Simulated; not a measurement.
# W2O4, PBE +U with spin-orbit coupling: a self-consistent calculation at fixed positions

Program: an electronic-structure code (development build), plane waves with its own PAW datasets. The cell is a known structure type with other elements put in, at an estimated volume. It was generated, and needn't be a real material.

## Input

Lengths are in Å, energies in eV and positions fractional. Keys for the starting density, mixing and convergence are left out.

```yaml
crystal:
  lattice:
    - [4.77918879, 0.0, 0.0]
    - [0.0, 4.77918879, 0.0]
    - [0.0, 0.0, 3.14160776]
  atoms:
    - { symbol: W, position: [0.0, 0.0, 0.0] }
    - { symbol: W, position: [0.5, 0.5, 0.5] }
    - { symbol: O, position: [0.304, 0.304, 0.0] }
    - { symbol: O, position: [0.696, 0.696, 0.0] }
    - { symbol: O, position: [0.804, 0.196, 0.5] }
    - { symbol: O, position: [0.196, 0.804, 0.5] }
kpoints:
  mp_grid: { grid: [4, 4, 6], shift: [0.5, 0.5, 0.5] }
magnetization:
  noncollinear: true
  spin_orbit: true
scf:
  occupations: { method: fermi_dirac, width: 0.0173 }
hamiltonian:
  pseudopotentials: { kind: paw_fr }
  xc: pbe
  hubbard:
    projectors: all-electron-ortho-atomic
    sites: [{ species: W, l: d, u_eff: 2.26 }]
basis:
  ecutwfc: 420
```

## Result

- Free energy: -23083.4875 eV per cell, -3847.2479 eV per atom (its zero depends on the PAW datasets)
- Energy extrapolated to zero smearing: -23083.4871 eV per cell
- Valence electrons: 52
- k-points at the start of the run: 9
- Spin: spinor wavefunctions, with every site's spin moment under 0.01 μB

Electrons near each atom are the smooth valence density's integral over a sphere (radii in Å: W 1.40, O 0.95). The spheres may overlap, only waves up to 11 Å⁻¹ are summed, and the values aren't ionic charges.

| Atom | Electrons |
|---|---|
| W 1 | 12.67 |
| W 2 | 12.67 |
| O 3 | 5.78 |
| O 4 | 5.78 |
| O 5 | 5.78 |
| O 6 | 5.78 |

Eigenvalues of the Hubbard occupation matrices (spin and orbital together):

- W 1 5d: 0.21 0.21 0.31 0.31 0.33 0.33 0.47 0.47 0.72 0.72
- W 2 5d: 0.21 0.21 0.31 0.31 0.33 0.33 0.47 0.47 0.72 0.72

Long-wave Fourier components of the smooth valence density, as its integral over the cell times exp(-iG·r), in electrons:

| h k l | d, Å | Re | Im |
|---|---|---|---|
| 1 1 0 | 3.379 | 18.2 | 0.00 |
| 1 -1 0 | 3.379 | 18.2 | 0.00 |
| 0 1 1 | 2.625 | 6.97 | 0.00 |
| 0 1 -1 | 2.625 | 6.97 | 0.00 |
| 1 0 1 | 2.625 | 6.97 | 0.00 |
| 1 0 -1 | 2.625 | 6.97 | 0.00 |
| 0 2 0 | 2.390 | -0.75 | 0.00 |
| 2 0 0 | 2.390 | -0.75 | 0.00 |
| 1 1 1 | 2.301 | -12.7 | 0.00 |
| 1 1 -1 | 2.301 | -12.7 | 0.00 |
| 1 -1 1 | 2.301 | 12.7 | 0.00 |
| 1 -1 -1 | 2.301 | 12.7 | 0.00 |
| 1 2 0 | 2.137 | 7.90 | 0.00 |
| 1 -2 0 | 2.137 | -7.90 | 0.00 |

A later search on this cell and these settings reached a lower state, so the state above isn't the ground state.
